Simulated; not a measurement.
# Lu2Bi4C4, r2SCAN with spin-orbit coupling: a self-consistent calculation at fixed positions

Program: an electronic-structure code (development build), plane waves with its own PAW datasets. The cell is a known structure type with other elements put in, then strained and with its atoms displaced. It was generated, and needn't be a real material.

## Input

Lengths are in Å, energies in eV and positions fractional. Keys for the starting density, mixing and convergence are left out.

```yaml
crystal:
  lattice:
    - [6.811382, -0.038527, 0.023868]
    - [-0.038527, 6.820978, 0.079232]
    - [0.015462, 0.051327, 4.433022]
  atoms:
    - { symbol: Lu, position: [0.976969, 0.998142, 0.048691] }
    - { symbol: Lu, position: [0.504982, 0.486357, 0.04094] }
    - { symbol: Bi, position: [0.37333, 0.875093, 0.520986] }
    - { symbol: Bi, position: [0.148529, 0.356131, 0.506535] }
    - { symbol: Bi, position: [0.63799, 0.145088, 0.526302] }
    - { symbol: Bi, position: [0.845566, 0.629661, 0.485592] }
    - { symbol: C, position: [0.170299, 0.687654, 0.482105] }
    - { symbol: C, position: [0.359126, 0.170168, 0.442569] }
    - { symbol: C, position: [0.834474, 0.342051, 0.524453] }
    - { symbol: C, position: [0.668081, 0.854775, 0.54799] }
kpoints:
  mp_grid: { grid: [3, 3, 4], shift: [0.0, 0.5, 0.5] }
magnetization:
  noncollinear: true
  spin_orbit: true
scf:
  occupations: { method: gaussian, width: 0.0332 }
hamiltonian:
  pseudopotentials: { kind: paw_fr }
  xc: r2scan
basis:
  ecutwfc: 500
```

## Result

- Free energy: -79924.4598 eV per cell, -7992.4460 eV per atom (its zero depends on the PAW datasets)
- Energy extrapolated to zero smearing: -79924.4586 eV per cell
- Valence electrons: 126
- k-points at the start of the run: 18
- Spin: spinor wavefunctions, with every site's spin moment under 0.01 μB

Electrons near each atom are the smooth valence density's integral over a sphere (radii in Å: Lu 1.40, Bi 1.40, C 1.06). The spheres may overlap, only waves up to 11 Å⁻¹ are summed, and the values aren't ionic charges.

| Atom | Electrons |
|---|---|
| Lu 1 | 22.65 |
| Lu 2 | 22.69 |
| Bi 3 | 13.75 |
| Bi 4 | 13.41 |
| Bi 5 | 13.90 |
| Bi 6 | 13.52 |
| C 7 | 3.90 |
| C 8 | 4.22 |
| C 9 | 4.17 |
| C 10 | 4.13 |

Long-wave Fourier components of the smooth valence density, as its integral over the cell times exp(-iG·r), in electrons:

| h k l | d, Å | Re | Im |
|---|---|---|---|
| 0 1 0 | 6.819 | 0.81 | -3.54 |
| 1 0 0 | 6.811 | -3.11 | 5.15 |
| 1 -1 0 | 4.847 | 20.2 | -0.98 |
| 1 1 0 | 4.792 | 18.4 | 3.46 |
| 0 0 1 | 4.432 | -16.2 | -8.73 |
| 0 1 1 | 3.756 | -0.49 | 1.13 |
| 1 0 1 | 3.727 | 1.01 | -0.34 |
| 1 0 -1 | 3.703 | 1.94 | 5.05 |
| 0 1 -1 | 3.677 | -0.62 | -1.38 |
| 0 2 0 | 3.410 | 26.2 | 4.53 |
| 2 0 0 | 3.405 | 23.5 | 4.34 |
| 1 -1 -1 | 3.289 | 52.9 | 13.9 |
| 1 1 1 | 3.289 | 52.9 | -4.61 |
| 1 -1 1 | 3.252 | 47.5 | -11.5 |

This state isn't known to be the ground state.
